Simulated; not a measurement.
# CdF2, PBE: a self-consistent calculation at fixed positions

Program: an electronic-structure code (development build), plane waves with its own PAW datasets. The cell is strained, with displaced atoms. It was generated, and needn't be a real material.

## Input

Lengths are in Å, energies in eV and positions fractional. Keys for the starting density, mixing and convergence are left out.

```yaml
crystal:
  lattice:
    - [-0.027478, 2.536312, 2.665934]
    - [2.68208, -0.075468, 2.713923]
    - [2.584944, 2.487166, 0.021668]
  atoms:
    - { symbol: Cd, position: [0.011865, 0.013041, 0.985571] }
    - { symbol: F, position: [0.30294, 0.25265, 0.197745] }
    - { symbol: F, position: [0.748679, 0.798375, 0.755724] }
kpoints:
  mp_grid: { grid: [6, 6, 6], shift: [0.0, 0.5, 0.5] }
magnetization:
  spin_polarized: false
scf:
  occupations: { method: fermi_dirac }
  lower_state_search: "off"
hamiltonian:
  pseudopotentials: { kind: paw }
  xc: pbe
basis:
  ecutwfc: 420
```

## Result

- Free energy: -9871.7047 eV per cell, -3290.5682 eV per atom (its zero depends on the PAW datasets)
- Energy extrapolated to zero smearing: -9871.7047 eV per cell
- Valence electrons: 34
- k-points at the start of the run: 108
- Spin: not polarised

Electrons near each atom are the smooth valence density's integral over a sphere (radii in Å: Cd 1.40, F 0.96). The spheres may overlap, only waves up to 11 Å⁻¹ are summed, and the values aren't ionic charges.

| Atom | Electrons |
|---|---|
| Cd 1 | 18.74 |
| F 2 | 6.74 |
| F 3 | 6.75 |

Long-wave Fourier components of the smooth valence density, as its integral over the cell times exp(-iG·r), in electrons:

| h k l | d, Å | Re | Im |
|---|---|---|---|
| 0 1 0 | 3.114 | 15.3 | -1.39 |
| 1 0 0 | 3.042 | 11.7 | -0.72 |
| 1 1 1 | 2.994 | 11.8 | -0.59 |
| 0 0 1 | 2.964 | 15.3 | 1.50 |
| 1 1 0 | 2.678 | 2.51 | 1.33 |
| 0 1 1 | 2.644 | 2.62 | 0.24 |
| 1 0 1 | 2.547 | 2.00 | 0.35 |
| 1 2 1 | 1.907 | 15.5 | -3.68 |
| 1 -1 0 | 1.880 | 15.7 | 0.05 |
| 1 0 -1 | 1.858 | 15.0 | -3.49 |
| 0 1 -1 | 1.854 | 15.3 | -3.65 |
| 2 1 1 | 1.837 | 15.1 | -3.57 |
| 1 1 2 | 1.792 | 14.7 | 0.00 |
| 1 2 0 | 1.629 | 6.11 | -1.31 |

This state isn't known to be the ground state.
